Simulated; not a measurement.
# Mo2Cd4, r2SCAN: a self-consistent calculation at fixed positions

Program: an electronic-structure code (development build), plane waves with its own PAW datasets. The cell is a known structure type with other elements put in, at an estimated volume. It was generated, and needn't be a real material.

## Input

Lengths are in Å, energies in eV and positions fractional. Keys for the starting density, mixing and convergence are left out.

```yaml
crystal:
  lattice:
    - [-3.028985, 3.028985, 2.59108]
    - [3.028985, -3.028985, 2.59108]
    - [3.028985, 3.028985, -2.59108]
  atoms:
    - { symbol: Mo, position: [0.25, 0.25, 0.0] }
    - { symbol: Mo, position: [0.75, 0.75, 0.0] }
    - { symbol: Cd, position: [0.6529, 0.1529, 0.8058] }
    - { symbol: Cd, position: [0.1529, 0.3471, 0.5] }
    - { symbol: Cd, position: [0.3471, 0.8471, 0.1942] }
    - { symbol: Cd, position: [0.8471, 0.6529, 0.5] }
kpoints:
  mp_grid: { grid: [5, 5, 4], shift: [0.5, 0.5, 0.5] }
magnetization:
  spin_polarized: false
scf:
  occupations: { method: gaussian, width: 0.0916 }
  lower_state_search: "off"
hamiltonian:
  pseudopotentials: { kind: paw }
  xc: r2scan
basis:
  ecutwfc: 500
```

## Result

- Free energy: -43000.7792 eV per cell, -7166.7965 eV per atom (its zero depends on the PAW datasets)
- Energy extrapolated to zero smearing: -43000.7661 eV per cell
- Valence electrons: 108
- k-points at the start of the run: 30
- Spin: not polarised

Electrons near each atom are the smooth valence density's integral over a sphere (radii in Å: Mo 1.40, Cd 1.40). The spheres may overlap, only waves up to 11 Å⁻¹ are summed, and the values aren't ionic charges.

| Atom | Electrons |
|---|---|
| Mo 1 | 13.19 |
| Mo 2 | 13.19 |
| Cd 3 | 19.23 |
| Cd 4 | 19.22 |
| Cd 5 | 19.23 |
| Cd 6 | 19.22 |

Long-wave Fourier components of the smooth valence density, as its integral over the cell times exp(-iG·r), in electrons:

| h k l | d, Å | Re | Im |
|---|---|---|---|
| 0 0 1 | 4.284 | -0.54 | 0.00 |
| 1 -1 0 | 4.284 | -0.55 | 0.00 |
| 1 -1 1 | 3.029 | -2.95 | 0.00 |
| 1 -1 -1 | 3.029 | -2.95 | 0.00 |
| 1 1 -1 | 2.591 | 35.1 | 0.00 |
| 0 1 -2 | 2.401 | -34.6 | 0.00 |
| 1 -2 1 | 2.401 | 34.6 | 0.00 |
| 0 1 1 | 2.401 | 34.6 | 0.00 |
| 1 0 1 | 2.401 | -34.6 | 0.00 |
| 1 0 -2 | 2.401 | 34.6 | 0.00 |
| 1 -2 0 | 2.401 | -34.6 | 0.00 |
| 2 -1 0 | 2.401 | 34.6 | 0.00 |
| 2 -1 -1 | 2.401 | -34.6 | 0.00 |
| 0 2 -1 | 2.217 | -24.0 | 0.00 |

This state isn't known to be the ground state.
